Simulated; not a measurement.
# Yb2Ir4, r2SCAN: a self-consistent calculation at fixed positions

Program: an electronic-structure code (development build), plane waves with its own PAW datasets. The cell is a known structure type with other elements put in, at an estimated volume. It was generated, and needn't be a real material.

## Input

Lengths are in Å, energies in eV and positions fractional. Keys for the starting density, mixing and convergence are left out.

```yaml
crystal:
  lattice:
    - [2.136936, 3.70128, 0.0]
    - [-2.136936, 3.70128, 0.0]
    - [0.0, 0.0, 6.90786]
  atoms:
    - { symbol: Yb, position: [0.0, 0.0, 0.25] }
    - { symbol: Yb, position: [0.0, 0.0, 0.75] }
    - { symbol: Ir, position: [0.3333, 0.3334, 0.04106] }
    - { symbol: Ir, position: [0.6666, 0.6667, 0.54106] }
    - { symbol: Ir, position: [0.3333, 0.3334, 0.45894] }
    - { symbol: Ir, position: [0.6667, 0.6667, 0.95894] }
kpoints:
  mp_grid: { grid: [5, 5, 3], shift: [0.0, 0.0, 0.5] }
magnetization:
  spin_polarized: false
scf:
  occupations: { method: fermi_dirac, width: 0.0479 }
  lower_state_search: standard
hamiltonian:
  pseudopotentials: { kind: paw }
  xc: r2scan
basis:
  ecutwfc: 500
```

## Result

- Free energy: -75408.0915 eV per cell, -12568.0153 eV per atom (its zero depends on the PAW datasets)
- Energy extrapolated to zero smearing: -75408.0451 eV per cell
- Valence electrons: 116
- k-points at the start of the run: 24
- Spin: not polarised

Electrons near each atom are the smooth valence density's integral over a sphere (radii in Å: Yb 1.40, Ir 1.40). The spheres may overlap, only waves up to 11 Å⁻¹ are summed, and the values aren't ionic charges.

| Atom | Electrons |
|---|---|
| Yb 1 | 22.24 |
| Yb 2 | 22.24 |
| Ir 3 | 16.16 |
| Ir 4 | 16.16 |
| Ir 5 | 16.16 |
| Ir 6 | 16.16 |

Long-wave Fourier components of the smooth valence density, as the integral over the cell of the density times exp(-iG·r), in electrons:

| h k l | d, Å | Re | Im |
|---|---|---|---|
| 0 1 0 | 3.701 | 12.9 | 0.01 |
| 1 1 0 | 3.701 | 13.0 | 0.00 |
| 1 0 0 | 3.701 | 13.0 | 0.00 |
| 0 0 2 | 3.454 | 3.65 | 0.00 |
| 0 1 1 | 3.263 | -9.50 | 0.00 |
| 0 1 -1 | 3.263 | 9.50 | 0.00 |
| 1 1 1 | 3.263 | 9.49 | 0.00 |
| 1 1 -1 | 3.263 | -9.51 | 0.00 |
| 1 0 1 | 3.263 | -9.49 | 0.00 |
| 1 0 -1 | 3.263 | 9.51 | 0.00 |
| 0 1 2 | 2.525 | -43.4 | 0.00 |
| 0 1 -2 | 2.525 | -43.4 | 0.00 |
| 1 0 2 | 2.525 | -43.4 | 0.00 |
| 1 0 -2 | 2.525 | -43.4 | 0.00 |

This state isn't known to be the ground state.
